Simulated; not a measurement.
# YRh2Ge2, revPBE: a self-consistent calculation at fixed positions

Program: an electronic-structure code (development build), plane waves with its own PAW datasets. The cell is a known structure type with other elements put in, at an estimated volume. It was generated, and needn't be a real material.

## Input

Lengths are in Å, energies in eV and positions fractional. Keys for the starting density, mixing and convergence are left out.

```yaml
crystal:
  lattice:
    - [0.0, 4.251937, 0.0]
    - [4.251937, 0.0, 0.0]
    - [2.125968, 2.125968, -4.878979]
  atoms:
    - { symbol: "Y", position: [0.0, 0.0, 0.0] }
    - { symbol: Rh, position: [0.75, 0.25, 0.5] }
    - { symbol: Rh, position: [0.25, 0.75, 0.5] }
    - { symbol: Ge, position: [0.375, 0.375, 0.25] }
    - { symbol: Ge, position: [0.625, 0.625, 0.75] }
kpoints:
  mp_grid: { grid: [5, 5, 4], shift: [0.0, 0.0, 0.0] }
magnetization:
  spin_polarized: false
scf:
  occupations: { method: fermi_dirac }
  lower_state_search: "off"
hamiltonian:
  pseudopotentials: { kind: paw }
  xc: revpbe
basis:
  ecutwfc: 420
```

## Result

- Free energy: -25272.3089 eV per cell, -5054.4618 eV per atom (its zero depends on the PAW datasets)
- Energy extrapolated to zero smearing: -25272.2527 eV per cell
- Valence electrons: 73
- k-points at the start of the run: 33
- Spin: not polarised

Electrons near each atom are the smooth valence density's integral over a sphere (radii in Å: Y 1.40, Rh 1.40, Ge 1.40). The spheres may overlap, only waves up to 11 Å⁻¹ are summed, and the values aren't ionic charges.

| Atom | Electrons |
|---|---|
| Y 1 | 8.78 |
| Rh 2 | 16.48 |
| Rh 3 | 16.48 |
| Ge 4 | 13.44 |
| Ge 5 | 13.44 |

Long-wave Fourier components of the smooth valence density, as its integral over the cell times exp(-iG·r), in electrons:

| h k l | d, Å | Re | Im |
|---|---|---|---|
| 0 0 1 | 4.879 | -20.4 | 0.00 |
| 0 1 1 | 3.898 | -8.81 | 0.00 |
| 1 0 0 | 3.898 | -8.81 | 0.00 |
| 0 1 0 | 3.898 | -8.81 | 0.00 |
| 1 0 1 | 3.898 | -8.81 | 0.00 |
| 1 -1 0 | 3.007 | 3.00 | 0.00 |
| 1 1 1 | 3.007 | 3.01 | 0.00 |
| 1 0 -1 | 2.583 | 16.7 | 0.00 |
| 0 1 2 | 2.583 | 16.7 | 0.00 |
| 0 1 -1 | 2.583 | 16.7 | 0.00 |
| 1 0 2 | 2.583 | 16.7 | 0.00 |
| 1 -1 1 | 2.560 | 22.6 | 0.00 |
| 1 -1 -1 | 2.560 | 22.6 | 0.00 |
| 1 1 0 | 2.560 | 22.6 | 0.00 |

This state isn't known to be the ground state.
